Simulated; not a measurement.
# Rb2Zn8Sn6, revPBE: a self-consistent calculation at fixed positions

Program: an electronic-structure code (development build), plane waves with its own PAW datasets. The cell is a slab in vacuum. It was generated, and needn't be a real material.

## Input

Lengths are in Å, energies in eV and positions fractional. Keys for the starting density, mixing and convergence are left out.

```yaml
crystal:
  lattice:
    - [4.314477, 0.0, 0.0]
    - [-2.161002, -12.222765, 0.0]
    - [0.0, 0.0, 23.85090489]
  atoms:
    - { symbol: Rb, position: [0.883057, 0.466603, 0.43786163] }
    - { symbol: Rb, position: [0.275804, 0.441749, 0.60434393] }
    - { symbol: Zn, position: [0.544877, 0.888708, 0.4230906] }
    - { symbol: Zn, position: [0.017635, 0.848681, 0.58165152] }
    - { symbol: Zn, position: [0.216293, 0.078597, 0.48223141] }
    - { symbol: Zn, position: [0.638735, 0.031329, 0.62688619] }
    - { symbol: Zn, position: [0.181482, 0.253075, 0.38702633] }
    - { symbol: Zn, position: [0.648336, 0.224342, 0.5373097] }
    - { symbol: Zn, position: [0.978606, 0.738869, 0.35638061] }
    - { symbol: Zn, position: [0.40596, 0.677896, 0.49700722] }
    - { symbol: Sn, position: [0.469937, 0.690416, 0.39511143] }
    - { symbol: Sn, position: [0.913279, 0.666991, 0.55811978] }
    - { symbol: Sn, position: [0.19087, 0.280296, 0.49095059] }
    - { symbol: Sn, position: [0.706593, 0.226832, 0.64361939] }
    - { symbol: Sn, position: [0.061283, 0.986939, 0.36980359] }
    - { symbol: Sn, position: [0.574718, 0.976628, 0.52148371] }
kpoints:
  mp_grid: { grid: [4, 2, 1], shift: [0.0, 0.5, 0.0] }
magnetization:
  spin_polarized: false
scf:
  occupations: { method: fermi_dirac }
  lower_state_search: "off"
hamiltonian:
  pseudopotentials: { kind: paw }
  xc: revpbe
efield:
  axis: 3
  dipole_correction: true
  amplitude: -0.212
basis:
  ecutwfc: 420
```

## Result

- Free energy: -69302.1227 eV per cell, -4331.3827 eV per atom (its zero depends on the PAW datasets)
- Energy extrapolated to zero smearing: -69301.9851 eV per cell
- Valence electrons: 198
- k-points at the start of the run: 4
- Spin: not polarised

Electrons near each atom are the smooth valence density's integral over a sphere (radii in Å: Rb 1.40, Zn 1.40, Sn 1.40). The spheres may overlap, only waves up to 11 Å⁻¹ are summed, and the values aren't ionic charges.

| Atom | Electrons |
|---|---|
| Rb 1 | 7.50 |
| Rb 2 | 7.50 |
| Zn 3 | 11.32 |
| Zn 4 | 11.20 |
| Zn 5 | 11.40 |
| Zn 6 | 11.17 |
| Zn 7 | 11.01 |
| Zn 8 | 11.46 |
| Zn 9 | 11.30 |
| Zn 10 | 11.35 |
| Sn 11 | 12.58 |
| Sn 12 | 12.44 |
| Sn 13 | 12.54 |
| Sn 14 | 12.28 |
| Sn 15 | 12.12 |
| Sn 16 | 12.38 |

Long-wave Fourier components of the smooth valence density, as its integral over the cell times exp(-iG·r), in electrons:

| h k l | d, Å | Re | Im |
|---|---|---|---|
| 0 0 1 | 23.851 | -166 | -6.62 |
| 0 1 0 | 12.223 | 31.6 | 4.11 |
| 0 0 2 | 11.925 | 88.7 | 8.59 |
| 0 1 1 | 10.878 | -5.94 | -3.35 |
| 0 1 -1 | 10.878 | -44.0 | -3.81 |
| 0 1 2 | 8.536 | -12.0 | 0.60 |
| 0 1 -2 | 8.536 | 31.5 | 1.87 |
| 0 0 3 | 7.950 | -11.6 | -3.81 |
| 0 1 3 | 6.665 | 9.43 | 5.18 |
| 0 1 -3 | 6.665 | -2.11 | 2.82 |
| 0 2 0 | 6.111 | -26.8 | -9.99 |
| 0 0 4 | 5.963 | -28.3 | -5.92 |
| 0 2 1 | 5.920 | 23.7 | 14.1 |
| 0 2 -1 | 5.920 | 18.9 | 3.29 |

This state isn't known to be the ground state.
